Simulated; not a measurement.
# F6CdSi, r2SCAN: a self-consistent calculation at fixed positions

Program: an electronic-structure code (development build), plane waves with its own PAW datasets. The cell is a known structure type with other elements put in, at an estimated volume. It was generated, and needn't be a real material.

## Input

Lengths are in Å, energies in eV and positions fractional. Keys for the starting density, mixing and convergence are left out.

```yaml
crystal:
  lattice:
    - [5.218115, 0.0, 0.0]
    - [-2.609057, 4.519023, 0.0]
    - [0.0, -3.012679, 4.686907]
  atoms:
    - { symbol: F, position: [0.421, 0.23, 0.249] }
    - { symbol: F, position: [0.019, 0.44, 0.249] }
    - { symbol: F, position: [0.809, 0.828, 0.249] }
    - { symbol: F, position: [0.579, 0.77, 0.751] }
    - { symbol: F, position: [0.981, 0.56, 0.751] }
    - { symbol: F, position: [0.191, 0.172, 0.751] }
    - { symbol: Cd, position: [0.5, 0.0, 0.5] }
    - { symbol: Si, position: [0.0, 0.0, 0.0] }
kpoints:
  mp_grid: { grid: [4, 5, 4], shift: [0.0, 0.5, 0.0] }
magnetization:
  spin_polarized: false
scf:
  occupations: { method: fermi_dirac, width: 0.0299 }
  lower_state_search: "off"
hamiltonian:
  pseudopotentials: { kind: paw }
  xc: r2scan
basis:
  ecutwfc: 500
```

## Result

- Free energy: -13767.8636 eV per cell, -1720.9829 eV per atom (its zero depends on the PAW datasets)
- Energy extrapolated to zero smearing: -13767.8636 eV per cell
- Valence electrons: 66
- k-points at the start of the run: 42
- Spin: not polarised

Electrons near each atom are the smooth valence density's integral over a sphere (radii in Å: F 0.96, Cd 1.40, Si 1.40). The spheres may overlap, only waves up to 11 Å⁻¹ are summed, and the values aren't ionic charges.

| Atom | Electrons |
|---|---|
| F 1 | 6.66 |
| F 2 | 6.66 |
| F 3 | 6.66 |
| F 4 | 6.66 |
| F 5 | 6.66 |
| F 6 | 6.66 |
| Cd 7 | 18.30 |
| Si 8 | 3.33 |

Long-wave Fourier components of the smooth valence density, as its integral over the cell times exp(-iG·r), in electrons:

| h k l | d, Å | Re | Im |
|---|---|---|---|
| 0 0 1 | 4.687 | -14.3 | 0.00 |
| 1 0 0 | 4.302 | -8.33 | 0.00 |
| 1 -1 0 | 4.302 | -8.33 | 0.00 |
| 0 1 -1 | 4.302 | -8.33 | 0.00 |
| 1 0 -1 | 3.801 | 12.4 | 0.00 |
| 0 1 0 | 3.801 | 12.4 | 0.00 |
| 1 -1 1 | 3.801 | 12.4 | 0.00 |
| 1 -1 -1 | 2.775 | 16.8 | 0.00 |
| 0 1 -2 | 2.775 | 16.8 | 0.00 |
| 1 0 1 | 2.775 | 16.8 | 0.00 |
| 1 1 -1 | 2.609 | -0.77 | 0.00 |
| 2 -1 0 | 2.609 | -0.77 | 0.00 |
| 1 -2 1 | 2.609 | -0.77 | 0.00 |
| 1 -1 2 | 2.388 | -15.7 | 0.00 |

This state isn't known to be the ground state.
